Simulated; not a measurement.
# CaSi2, r2SCAN: a self-consistent calculation at fixed positions

Program: an electronic-structure code (development build), plane waves with its own PAW datasets. The cell is strained, with displaced atoms. It was generated, and needn't be a real material.

## Input

Lengths are in Å, energies in eV and positions fractional. Keys for the starting density, mixing and convergence are left out.

```yaml
crystal:
  lattice:
    - [3.879336, -0.018002, -0.064566]
    - [-1.955258, 3.285229, 0.05648]
    - [-0.087205, 0.037738, 5.280316]
  atoms:
    - { symbol: Ca, position: [0.983662, 0.998234, 0.986148] }
    - { symbol: Si, position: [0.318259, 0.677118, 0.402585] }
    - { symbol: Si, position: [0.667253, 0.334697, 0.609239] }
kpoints:
  mp_grid: { grid: [5, 6, 4], shift: [0.5, 0.0, 0.0] }
magnetization:
  spin_polarized: false
scf:
  occupations: { method: fermi_dirac }
  lower_state_search: "off"
hamiltonian:
  pseudopotentials: { kind: paw }
  xc: r2scan
basis:
  ecutwfc: 500
```

## Result

- Free energy: -3100.8207 eV per cell, -1033.6069 eV per atom (its zero depends on the PAW datasets)
- Energy extrapolated to zero smearing: -3100.8164 eV per cell
- Valence electrons: 18
- k-points at the start of the run: 62
- Spin: not polarised

Electrons near each atom are the smooth valence density's integral over a sphere (radii in Å: Ca 1.40, Si 1.40). The spheres may overlap, only waves up to 11 Å⁻¹ are summed, and the values aren't ionic charges.

| Atom | Electrons |
|---|---|
| Ca 1 | 8.43 |
| Si 2 | 3.34 |
| Si 3 | 3.39 |

Long-wave Fourier components of the smooth valence density, as the integral over the cell of the density times exp(-iG·r), in electrons:

| h k l | d, Å | Re | Im |
|---|---|---|---|
| 0 0 1 | 5.278 | 3.57 | 0.86 |
| 1 -1 0 | 3.350 | 4.32 | 0.40 |
| 1 0 0 | 3.324 | 4.65 | 0.57 |
| 0 1 0 | 3.276 | 4.61 | 0.10 |
| 1 -1 -1 | 2.876 | 5.21 | 0.00 |
| 1 0 -1 | 2.840 | 7.02 | 0.22 |
| 0 1 1 | 2.801 | 6.85 | 0.39 |
| 1 0 1 | 2.786 | 4.75 | 0.98 |
| 1 -1 1 | 2.784 | 6.76 | 1.00 |
| 0 1 -1 | 2.766 | 4.84 | -0.39 |
| 0 0 2 | 2.639 | 5.22 | 0.84 |
| 1 -1 -2 | 2.110 | 3.94 | -0.31 |
| 1 0 -2 | 2.088 | 3.86 | -0.28 |
| 0 1 2 | 2.070 | 3.80 | 0.70 |

This state isn't known to be the ground state.
